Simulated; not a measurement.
# Sb2Rb2V2, r2SCAN: a self-consistent calculation at fixed positions

Program: an electronic-structure code (development build), plane waves with its own PAW datasets. The cell is a known structure type with other elements put in, then strained and with its atoms displaced. It was generated, and needn't be a real material.

## Input

Lengths are in Å, energies in eV and positions fractional. Keys for the starting density, mixing and convergence are left out.

```yaml
crystal:
  lattice:
    - [4.591552, -0.003941, -0.061717]
    - [-0.003941, 4.680488, 0.011381]
    - [-0.110376, 0.020353, 8.481698]
  atoms:
    - { symbol: Sb, position: [0.978161, 0.503076, 0.176369] }
    - { symbol: Sb, position: [0.51483, 0.996003, 0.821176] }
    - { symbol: Rb, position: [0.997376, 0.490313, 0.650807] }
    - { symbol: Rb, position: [0.488032, 0.988054, 0.353168] }
    - { symbol: V, position: [0.989823, 0.007279, 0.003314] }
    - { symbol: V, position: [0.495936, 0.495562, 0.000693] }
kpoints:
  mp_grid: { grid: [4, 4, 2], shift: [0.5, 0.0, 0.0] }
magnetization:
  spin_polarized: false
scf:
  occupations: { method: fermi_dirac, width: 0.015 }
  lower_state_search: "off"
hamiltonian:
  pseudopotentials: { kind: paw }
  xc: r2scan
basis:
  ecutwfc: 500
```

## Result

- Free energy: -25388.3168 eV per cell, -4231.3861 eV per atom (its zero depends on the PAW datasets)
- Energy extrapolated to zero smearing: -25388.3129 eV per cell
- Valence electrons: 74
- k-points at the start of the run: 16
- Spin: not polarised

Electrons near each atom are the smooth valence density's integral over a sphere (radii in Å: Sb 1.40, Rb 1.40, V 1.40). The spheres may overlap, only waves up to 11 Å⁻¹ are summed, and the values aren't ionic charges.

| Atom | Electrons |
|---|---|
| Sb 1 | 13.30 |
| Sb 2 | 13.29 |
| Rb 3 | 7.49 |
| Rb 4 | 7.49 |
| V 5 | 11.89 |
| V 6 | 11.88 |

Long-wave Fourier components of the smooth valence density, as its integral over the cell times exp(-iG·r), in electrons:

| h k l | d, Å | Re | Im |
|---|---|---|---|
| 0 0 1 | 8.479 | 27.3 | -0.09 |
| 0 1 0 | 4.680 | -0.01 | -0.17 |
| 1 0 0 | 4.590 | -0.07 | 2.75 |
| 0 0 2 | 4.240 | 2.70 | -0.64 |
| 0 1 1 | 4.106 | 0.28 | 10.1 |
| 0 1 -1 | 4.089 | -0.82 | -11.3 |
| 1 0 -1 | 4.082 | 0.19 | 12.6 |
| 1 0 1 | 3.993 | 0.24 | -9.06 |
| 1 -1 0 | 3.280 | -10.7 | 0.79 |
| 1 1 0 | 3.275 | -10.7 | -0.89 |
| 1 0 -2 | 3.156 | -0.73 | 22.3 |
| 0 1 2 | 3.150 | -0.66 | 21.8 |
| 0 1 -2 | 3.135 | 0.61 | -23.5 |
| 1 -1 -1 | 3.082 | 16.6 | 1.01 |

This state isn't known to be the ground state.
